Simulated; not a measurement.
# AsGe, r2SCAN with spin-orbit coupling: a self-consistent calculation at fixed positions

Program: an electronic-structure code (development build), plane waves with its own PAW datasets. The cell matches entry 1528444 of the Crystallography Open Database, at 1.034 times its volume per atom.

## Input

Lengths are in Å, energies in eV and positions fractional. Keys for the starting density, mixing and convergence are left out.

```yaml
crystal:
  lattice:
    - [0.0, 3.757212, 0.0]
    - [3.757212, 0.0, 0.0]
    - [1.878606, 1.878606, -2.949133]
  atoms:
    - { symbol: As, position: [0.414, 0.414, 0.172] }
    - { symbol: Ge, position: [0.0, 0.0, 0.0] }
kpoints:
  mp_grid: { grid: [6, 6, 6], shift: [0.0, 0.0, 0.5] }
magnetization:
  noncollinear: true
  spin_orbit: true
scf:
  occupations: { method: fermi_dirac }
hamiltonian:
  pseudopotentials: { kind: paw_fr }
  xc: r2scan
basis:
  ecutwfc: 500
```

## Result

- Free energy: -9161.5482 eV per cell, -4580.7741 eV per atom (its zero depends on the PAW datasets)
- Energy extrapolated to zero smearing: -9161.5377 eV per cell
- Valence electrons: 29
- k-points at the start of the run: 216 (the crystal's symmetry wasn't imposed)
- Spin: spinor wavefunctions, with every site's spin moment under 0.01 μB

Electrons near each atom are the smooth valence density's integral over a sphere (radii in Å: As 1.40, Ge 1.40). The spheres may overlap, only waves up to 11 Å⁻¹ are summed, and the values aren't ionic charges.

| Atom | Electrons |
|---|---|
| As 1 | 14.07 |
| Ge 2 | 12.85 |

Long-wave Fourier components of the smooth valence density, as the integral over the cell of the density times exp(-iG·r), in electrons:

| h k l | d, Å | Re | Im |
|---|---|---|---|
| 0 1 0 | 3.169 | 1.00 | -5.35 |
| 0 1 1 | 3.169 | 1.00 | 5.35 |
| 1 0 0 | 3.169 | 1.00 | -5.35 |
| 1 0 1 | 3.169 | 1.00 | 5.35 |
| 0 0 1 | 2.949 | 14.2 | -8.80 |
| 1 1 1 | 2.657 | 18.2 | 0.00 |
| 1 -1 0 | 2.657 | 18.2 | 0.00 |
| 1 1 0 | 1.974 | 10.5 | 6.19 |
| 1 1 2 | 1.974 | 10.5 | -6.19 |
| 1 -1 1 | 1.974 | 10.5 | -6.19 |
| 1 -1 -1 | 1.974 | 10.5 | 6.19 |
| 0 2 1 | 1.879 | 13.6 | 0.00 |
| 2 0 1 | 1.879 | 13.6 | 0.00 |
| 0 1 2 | 1.742 | 6.74 | 6.06 |

This state isn't known to be the ground state.
